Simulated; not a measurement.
# VF6Mg, a composed functional: a self-consistent calculation at fixed positions

Program: an electronic-structure code (development build), plane waves with its own PAW datasets. The cell is a known structure type with other elements put in, at an estimated volume. It was generated, and needn't be a real material.

## Input

Lengths are in Å, energies in eV and positions fractional. Keys for the starting density, mixing and convergence are left out.

```yaml
crystal:
  lattice:
    - [5.066649, 0.0, 0.0]
    - [-2.533324, 4.387851, 0.0]
    - [0.0, -2.925231, 4.360045]
  atoms:
    - { symbol: V, position: [0.0, 0.0, 0.0] }
    - { symbol: F, position: [0.245, 0.9, 0.76] }
    - { symbol: F, position: [0.86, 0.105, 0.76] }
    - { symbol: F, position: [0.655, 0.515, 0.76] }
    - { symbol: F, position: [0.755, 0.1, 0.24] }
    - { symbol: F, position: [0.14, 0.895, 0.24] }
    - { symbol: F, position: [0.345, 0.485, 0.24] }
    - { symbol: Mg, position: [0.5, 0.0, 0.5] }
kpoints:
  mp_grid: { grid: [4, 5, 4], shift: [0.0, 0.5, 0.5] }
magnetization:
  spin_polarized: false
scf:
  occupations: { method: fermi_dirac, width: 0.0104 }
  lower_state_search: "off"
hamiltonian:
  pseudopotentials: { kind: paw }
  xc: { exchange: { slater: 0.36, rpw86: 0.64 }, correlation: lyp }
basis:
  ecutwfc: 420
```

## Result

- Free energy: -9657.9934 eV per cell, -1207.2492 eV per atom (its zero depends on the PAW datasets)
- Energy extrapolated to zero smearing: -9657.9878 eV per cell
- Valence electrons: 65
- k-points at the start of the run: 40
- Spin: not polarised

Electrons near each atom are the smooth valence density's integral over a sphere (radii in Å: V 1.40, F 0.96, Mg 1.40). The spheres may overlap, only waves up to 11 Å⁻¹ are summed, and the values aren't ionic charges.

| Atom | Electrons |
|---|---|
| V 1 | 13.85 |
| F 2 | 6.73 |
| F 3 | 6.73 |
| F 4 | 6.73 |
| F 5 | 6.73 |
| F 6 | 6.73 |
| F 7 | 6.73 |
| Mg 8 | 10.14 |

Long-wave Fourier components of the smooth valence density, as its integral over the cell times exp(-iG·r), in electrons:

| h k l | d, Å | Re | Im |
|---|---|---|---|
| 0 0 1 | 4.360 | 4.19 | 0.00 |
| 0 1 -1 | 4.160 | 3.06 | 0.00 |
| 1 0 0 | 4.160 | 3.06 | 0.00 |
| 1 -1 0 | 4.160 | 3.06 | 0.00 |
| 0 1 0 | 3.644 | 23.8 | 0.00 |
| 1 -1 1 | 3.644 | 23.8 | 0.00 |
| 1 0 -1 | 3.644 | 23.8 | 0.00 |
| 1 0 1 | 2.622 | 8.03 | 0.00 |
| 0 1 -2 | 2.622 | 8.03 | 0.00 |
| 1 -1 -1 | 2.622 | 8.03 | 0.00 |
| 1 1 -1 | 2.533 | 0.78 | 0.00 |
| 1 -2 1 | 2.533 | 0.78 | 0.00 |
| 2 -1 0 | 2.533 | 0.78 | 0.00 |
| 0 1 1 | 2.247 | -0.07 | 0.00 |

This state isn't known to be the ground state.
